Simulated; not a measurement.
# N2ZnHf2, a composed functional: a self-consistent calculation at fixed positions

Program: an electronic-structure code (development build), plane waves with its own PAW datasets. The cell is a crystal's, with a point defect. It was generated, and needn't be a real material.

## Input

Lengths are in Å, energies in eV and positions fractional. Keys for the starting density, mixing and convergence are left out.

```yaml
crystal:
  lattice:
    - [-2.62819, 5.258239, 2.64456]
    - [2.593872, -0.000391, 2.611025]
    - [2.610338, 2.628622, -0.016858]
  atoms:
    - { symbol: "N", position: [0.025356, 0.017019, 0.914492] }
    - { symbol: "N", position: [0.479052, 0.475221, 0.951719] }
    - { symbol: Zn, position: [0.871911, 0.647727, 0.757309] }
    - { symbol: Hf, position: [0.122579, 0.412142, 0.262951] }
    - { symbol: Hf, position: [0.629293, 0.845428, 0.241092] }
kpoints:
  mp_grid: { grid: [3, 6, 6], shift: [0.0, 0.0, 0.5] }
magnetization:
  spin_polarized: false
scf:
  occupations: { method: fermi_dirac }
  lower_state_search: "off"
hamiltonian:
  pseudopotentials: { kind: paw }
  xc: { exchange: r2scan, correlation: pbe }
basis:
  ecutwfc: 500
```

## Result

- Free energy: -35558.4809 eV per cell, -7111.6962 eV per atom (its zero depends on the PAW datasets)
- Energy extrapolated to zero smearing: -35558.4405 eV per cell
- Valence electrons: 74
- k-points at the start of the run: 54
- Spin: not polarised

Electrons near each atom are the smooth valence density's integral over a sphere (radii in Å: N 1.02, Zn 1.40, Hf 1.40). The spheres may overlap, only waves up to 11 Å⁻¹ are summed, and the values aren't ionic charges.

| Atom | Electrons |
|---|---|
| N 1 | 5.04 |
| N 2 | 4.87 |
| Zn 3 | 12.04 |
| Hf 4 | 24.32 |
| Hf 5 | 24.01 |

Long-wave Fourier components of the smooth valence density, as its integral over the cell times exp(-iG·r), in electrons:

| h k l | d, Å | Re | Im |
|---|---|---|---|
| 1 0 0 | 6.083 | 8.21 | 7.20 |
| 1 0 1 | 3.172 | -7.11 | 7.20 |
| 0 1 0 | 3.156 | -10.4 | 11.3 |
| 0 1 1 | 3.141 | -0.02 | 1.81 |
| 2 0 0 | 3.041 | 5.86 | -26.7 |
| 0 0 1 | 3.041 | 6.23 | -23.6 |
| 1 -1 0 | 3.015 | 7.70 | 25.3 |
| 1 1 1 | 3.015 | 6.23 | 28.2 |
| 2 0 1 | 2.629 | -33.8 | 3.19 |
| 1 1 0 | 2.628 | -32.8 | 1.94 |
| 1 -1 -1 | 2.611 | -32.1 | -5.31 |
| 1 0 -1 | 2.419 | 2.86 | -4.36 |
| 2 1 1 | 2.406 | 9.78 | -12.6 |
| 2 -1 0 | 2.400 | 0.71 | 0.01 |

This state isn't known to be the ground state.
